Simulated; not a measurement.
# Cl2Gd2O2, ωPBEh: a self-consistent calculation at fixed positions

Program: an electronic-structure code (development build), plane waves with its own PAW datasets. The cell is a known structure type with other elements put in, at an estimated volume. It was generated, and needn't be a real material.

## Input

Lengths are in Å, energies in eV and positions fractional. Keys for the starting density, mixing and convergence are left out.

```yaml
crystal:
  lattice:
    - [4.072379, 0.0, 0.0]
    - [0.0, 4.072379, 0.0]
    - [0.0, 0.0, 6.829949]
  atoms:
    - { symbol: Cl, position: [0.25, 0.25, 0.6299], spin: 0.0 }
    - { symbol: Cl, position: [0.75, 0.75, 0.3701], spin: 0.0 }
    - { symbol: Gd, position: [0.25, 0.25, 0.17482], spin: 7.0 }
    - { symbol: Gd, position: [0.75, 0.75, 0.82518], spin: -7.0 }
    - { symbol: O, position: [0.25, 0.75, 0.0], spin: 0.0 }
    - { symbol: O, position: [0.75, 0.25, 0.0], spin: 0.0 }
kpoints:
  mp_grid: { grid: [3, 3, 2], shift: [0, 0, 0] }
magnetization:
  spin_polarized: true
scf:
  occupations: { method: fermi_dirac }
hamiltonian:
  pseudopotentials: { kind: paw }
  xc: wpbeh
basis:
  ecutwfc: 420
```

## Result

The hybrid ran on the mesh above. Its free energy and density were then corrected to a 5×5×3 mesh, by adding the change that a PBE run showed between the two meshes.

- Free energy: -21967.0260 eV per cell, -3661.1710 eV per atom (its zero depends on the PAW datasets)
- Valence electrons: 62
- k-points at the start of the run: 6
- Spin: collinear
- Total spin moment of the cell: about 0.0 μB

Electrons near each atom are the smooth valence density's integral over a sphere (radii in Å: Cl 1.28, Gd 1.40, O 0.95). The spheres may overlap, only waves up to 11 Å⁻¹ are summed, and the values aren't ionic charges. The spin moments are the program's own, from other spheres that don't overlap.

| Atom | Electrons | Spin moment, μB |
|---|---|---|
| Cl 1 | 6.25 | 0.00 |
| Cl 2 | 6.25 | 0.00 |
| Gd 3 | 15.55 | 6.90 |
| Gd 4 | 15.55 | -6.90 |
| O 5 | 5.73 | 0.00 |
| O 6 | 5.73 | 0.00 |

Long-wave Fourier components of the smooth valence density, as its integral over the cell times exp(-iG·r), in electrons:

| h k l | d, Å | Re | Im |
|---|---|---|---|
| 0 0 1 | 6.830 | 17.4 | 0.00 |
| 0 1 1 | 3.498 | -14.5 | 0.00 |
| 0 1 -1 | 3.498 | 14.5 | 0.00 |
| 1 0 1 | 3.498 | -14.5 | 0.00 |
| 1 0 -1 | 3.498 | 14.5 | 0.00 |
| 0 0 2 | 3.415 | -3.91 | 0.00 |
| 1 1 0 | 2.880 | -17.7 | 0.00 |
| 1 -1 0 | 2.880 | 17.7 | 0.00 |
| 1 1 1 | 2.653 | 3.97 | 0.00 |
| 1 1 -1 | 2.653 | 3.97 | 0.00 |
| 1 -1 1 | 2.653 | -3.97 | 0.00 |
| 1 -1 -1 | 2.653 | -3.97 | 0.00 |
| 0 1 2 | 2.617 | -20.5 | 0.00 |
| 0 1 -2 | 2.617 | 20.5 | 0.00 |

This state isn't known to be the ground state.
